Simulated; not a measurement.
# Am2Cl2O2, r2SCAN: a self-consistent calculation at fixed positions

Program: an electronic-structure code (development build), plane waves with its own PAW datasets. The cell is a known structure type with other elements put in, at an estimated volume. It was generated, and needn't be a real material.

## Input

Lengths are in Å, energies in eV and positions fractional. Keys for the starting density, mixing and convergence are left out.

```yaml
crystal:
  lattice:
    - [3.87745, 0.0, 0.0]
    - [0.0, 3.87745, 0.0]
    - [0.0, 0.0, 7.443301]
  atoms:
    - { symbol: Am, position: [0.0, 0.5, 0.1789] }
    - { symbol: Am, position: [0.5, 0.0, 0.8211] }
    - { symbol: Cl, position: [0.0, 0.5, 0.6183] }
    - { symbol: Cl, position: [0.5, 0.0, 0.3817] }
    - { symbol: O, position: [0.0, 0.0, 0.0] }
    - { symbol: O, position: [0.5, 0.5, 0.0] }
kpoints:
  mp_grid: { grid: [5, 5, 3], shift: [0.5, 0.5, 0.5] }
magnetization:
  spin_polarized: false
scf:
  occupations: { method: fermi_dirac }
  lower_state_search: standard
hamiltonian:
  pseudopotentials: { kind: paw }
  xc: r2scan
basis:
  ecutwfc: 500
```

## Result

- Free energy: -34549.7717 eV per cell, -5758.2953 eV per atom (its zero depends on the PAW datasets)
- Energy extrapolated to zero smearing: -34549.7181 eV per cell
- Valence electrons: 60
- k-points at the start of the run: 38 (the crystal's symmetry wasn't imposed)
- Spin: not polarised

Electrons near each atom are the smooth valence density's integral over a sphere (radii in Å: Am 1.40, Cl 1.28, O 0.95). The spheres may overlap, only waves up to 11 Å⁻¹ are summed, and the values aren't ionic charges.

| Atom | Electrons |
|---|---|
| Am 1 | 14.29 |
| Am 2 | 14.29 |
| Cl 3 | 6.24 |
| Cl 4 | 6.24 |
| O 5 | 5.73 |
| O 6 | 5.73 |

Long-wave Fourier components of the smooth valence density, as the integral over the cell of the density times exp(-iG·r), in electrons:

| h k l | d, Å | Re | Im |
|---|---|---|---|
| 0 0 1 | 7.443 | 15.1 | 0.00 |
| 0 0 2 | 3.722 | -2.21 | 0.00 |
| 0 1 1 | 3.439 | 0.00 | 12.1 |
| 0 1 -1 | 3.439 | 0.00 | -12.1 |
| 1 0 1 | 3.439 | 0.00 | -12.1 |
| 1 0 -1 | 3.439 | 0.00 | 12.1 |
| 1 1 0 | 2.742 | -13.1 | 0.00 |
| 1 -1 0 | 2.742 | -13.1 | 0.00 |
| 0 1 2 | 2.685 | 0.00 | 17.6 |
| 0 1 -2 | 2.685 | 0.00 | -17.6 |
| 1 0 2 | 2.685 | 0.00 | -17.6 |
| 1 0 -2 | 2.685 | 0.00 | 17.6 |
| 1 1 1 | 2.573 | 5.99 | -0.01 |
| 1 1 -1 | 2.573 | 5.99 | 0.00 |

This state isn't known to be the ground state.
